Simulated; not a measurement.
# Sr2CuO6Mo, PBE +U: a self-consistent calculation at fixed positions

Program: an electronic-structure code (development build), plane waves with its own PAW datasets. The cell is a known structure type with other elements put in, then strained and with its atoms displaced. It was generated, and needn't be a real material.

## Input

Lengths are in Å, energies in eV and positions fractional. Keys for the starting density, mixing and convergence are left out.

```yaml
crystal:
  lattice:
    - [0.036739, 5.519712, -0.001326]
    - [5.62652, 0.036739, -0.002715]
    - [2.833734, 2.779253, -4.201727]
  atoms:
    - { symbol: Sr, position: [0.766925, 0.253091, 0.498428], spin: 0.0 }
    - { symbol: Sr, position: [0.245749, 0.743403, 0.511152], spin: 0.0 }
    - { symbol: Cu, position: [0.007376, 0.002722, 0.991656], spin: 1.0 }
    - { symbol: O, position: [0.27681, 0.275424, 0.454814], spin: 0.0 }
    - { symbol: O, position: [0.733701, 0.724167, 0.560695], spin: 0.0 }
    - { symbol: Mo, position: [0.518248, 0.5071, 0.994781], spin: 2.0 }
    - { symbol: O, position: [0.209171, 0.281361, 0.007799], spin: 0.0 }
    - { symbol: O, position: [0.28104, 0.783154, 0.00277], spin: 0.0 }
    - { symbol: O, position: [0.786815, 0.722661, 0.995023], spin: 0.0 }
    - { symbol: O, position: [0.709148, 0.217363, 0.986096], spin: 0.0 }
kpoints:
  mp_grid: { grid: [4, 4, 4], shift: [0.0, 0.0, 0.0] }
magnetization:
  spin_polarized: true
scf:
  occupations: { method: fermi_dirac }
  lower_state_search: "off"
hamiltonian:
  pseudopotentials: { kind: paw }
  xc: pbe
  hubbard:
    projectors: all-electron-ortho-atomic
    sites:
      - { species: Cu, l: d, u_eff: 6.68 }
      - { species: Mo, l: d, u_eff: 3.28 }
basis:
  ecutwfc: 420
```

## Result

- Free energy: -22075.3983 eV per cell, -2207.5398 eV per atom (its zero depends on the PAW datasets)
- Energy extrapolated to zero smearing: -22075.3978 eV per cell
- Valence electrons: 89
- k-points at the start of the run: 36
- Spin: collinear
- Total spin moment of the cell: about 1.0 μB

Electrons near each atom are the smooth valence density's integral over a sphere (radii in Å: Sr 1.40, Cu 1.40, O 0.95, Mo 1.40). The spheres may overlap, only waves up to 11 Å⁻¹ are summed, and the values aren't ionic charges. The spin moments are the program's own, from other spheres that don't overlap.

| Atom | Electrons | Spin moment, μB |
|---|---|---|
| Sr 1 | 8.01 | 0.00 |
| Sr 2 | 8.00 | 0.00 |
| Cu 3 | 18.82 | 0.70 |
| O 4 | 5.70 | 0.00 |
| O 5 | 5.75 | 0.00 |
| Mo 6 | 13.54 | 0.02 |
| O 7 | 5.66 | 0.07 |
| O 8 | 5.68 | 0.07 |
| O 9 | 5.71 | 0.05 |
| O 10 | 5.70 | 0.05 |

Long-wave Fourier components of the smooth valence density, as its integral over the cell times exp(-iG·r), in electrons:

| h k l | d, Å | Re | Im |
|---|---|---|---|
| 0 1 1 | 4.676 | 4.67 | 0.95 |
| 0 1 0 | 4.672 | 4.39 | 0.12 |
| 1 0 1 | 4.614 | 3.11 | 0.90 |
| 1 0 0 | 4.612 | 6.03 | 0.27 |
| 0 0 1 | 4.200 | 24.3 | 2.31 |
| 1 1 1 | 3.966 | 22.2 | -0.82 |
| 1 -1 0 | 3.914 | 22.4 | -0.94 |
| 1 1 2 | 2.885 | 20.6 | 1.08 |
| 1 1 0 | 2.882 | 20.7 | -1.80 |
| 1 -1 -1 | 2.864 | 20.5 | -1.89 |
| 1 -1 1 | 2.863 | 21.1 | -0.42 |
| 0 2 1 | 2.813 | 22.6 | -0.58 |
| 2 0 1 | 2.760 | 22.2 | -4.67 |
| 0 1 2 | 2.508 | 11.5 | 0.84 |

This state isn't known to be the ground state.
